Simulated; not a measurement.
# Pt2Ba2, r2SCAN0: a self-consistent calculation at fixed positions

Program: an electronic-structure code (development build), plane waves with its own PAW datasets. The cell is strained, with displaced atoms. It was generated, and needn't be a real material.

## Input

Lengths are in Å, energies in eV and positions fractional. Keys for the starting density, mixing and convergence are left out.

```yaml
crystal:
  lattice:
    - [2.533401, 4.370763, 0.02117]
    - [-2.520888, 4.363539, 0.002131]
    - [0.020406, 0.014419, 5.404173]
  atoms:
    - { symbol: Pt, position: [0.935882, 0.080332, 0.925077] }
    - { symbol: Pt, position: [0.972892, 0.009468, 0.504466] }
    - { symbol: Ba, position: [0.330981, 0.293722, 0.246958] }
    - { symbol: Ba, position: [0.621316, 0.666898, 0.7218] }
kpoints:
  mp_grid: { grid: [3, 3, 2], shift: [0, 0, 0] }
magnetization:
  spin_polarized: false
scf:
  occupations: { method: fermi_dirac }
hamiltonian:
  pseudopotentials: { kind: paw }
  xc: r2scan0
basis:
  ecutwfc: 500
```

## Result

The hybrid ran on the mesh above. Its free energy and density were then corrected to a 4×4×4 mesh, by adding the change that an r2SCAN run showed between the two meshes.

- Free energy: -36998.1232 eV per cell, -9249.5308 eV per atom (its zero depends on the PAW datasets)
- Valence electrons: 56
- k-points at the start of the run: 10
- Spin: not polarised

Electrons near each atom are the smooth valence density's integral over a sphere (radii in Å: Pt 1.40, Ba 1.40). The spheres may overlap, only waves up to 11 Å⁻¹ are summed, and the values aren't ionic charges.

| Atom | Electrons |
|---|---|
| Pt 1 | 17.29 |
| Pt 2 | 17.30 |
| Ba 3 | 7.39 |
| Ba 4 | 7.46 |

Long-wave Fourier components of the smooth valence density, as the integral over the cell of the density times exp(-iG·r), in electrons:

| h k l | d, Å | Re | Im |
|---|---|---|---|
| 0 0 1 | 5.404 | -2.72 | 7.22 |
| 1 0 0 | 4.380 | 20.3 | 7.04 |
| 0 1 0 | 4.369 | 22.2 | -8.23 |
| 1 1 0 | 4.367 | 22.9 | -1.47 |
| 1 0 1 | 3.418 | -10.3 | 6.09 |
| 1 1 1 | 3.405 | 6.36 | 6.09 |
| 0 1 -1 | 3.404 | 2.61 | -9.56 |
| 0 1 1 | 3.391 | -7.24 | -1.03 |
| 1 1 -1 | 3.388 | -8.65 | -9.44 |
| 1 0 -1 | 3.388 | 7.22 | -2.78 |
| 0 0 2 | 2.702 | 10.1 | 6.32 |
| 1 -1 0 | 2.527 | 18.7 | 9.25 |
| 2 1 0 | 2.526 | 21.4 | 7.04 |
| 1 2 0 | 2.520 | 20.5 | -2.90 |

This state isn't known to be the ground state.
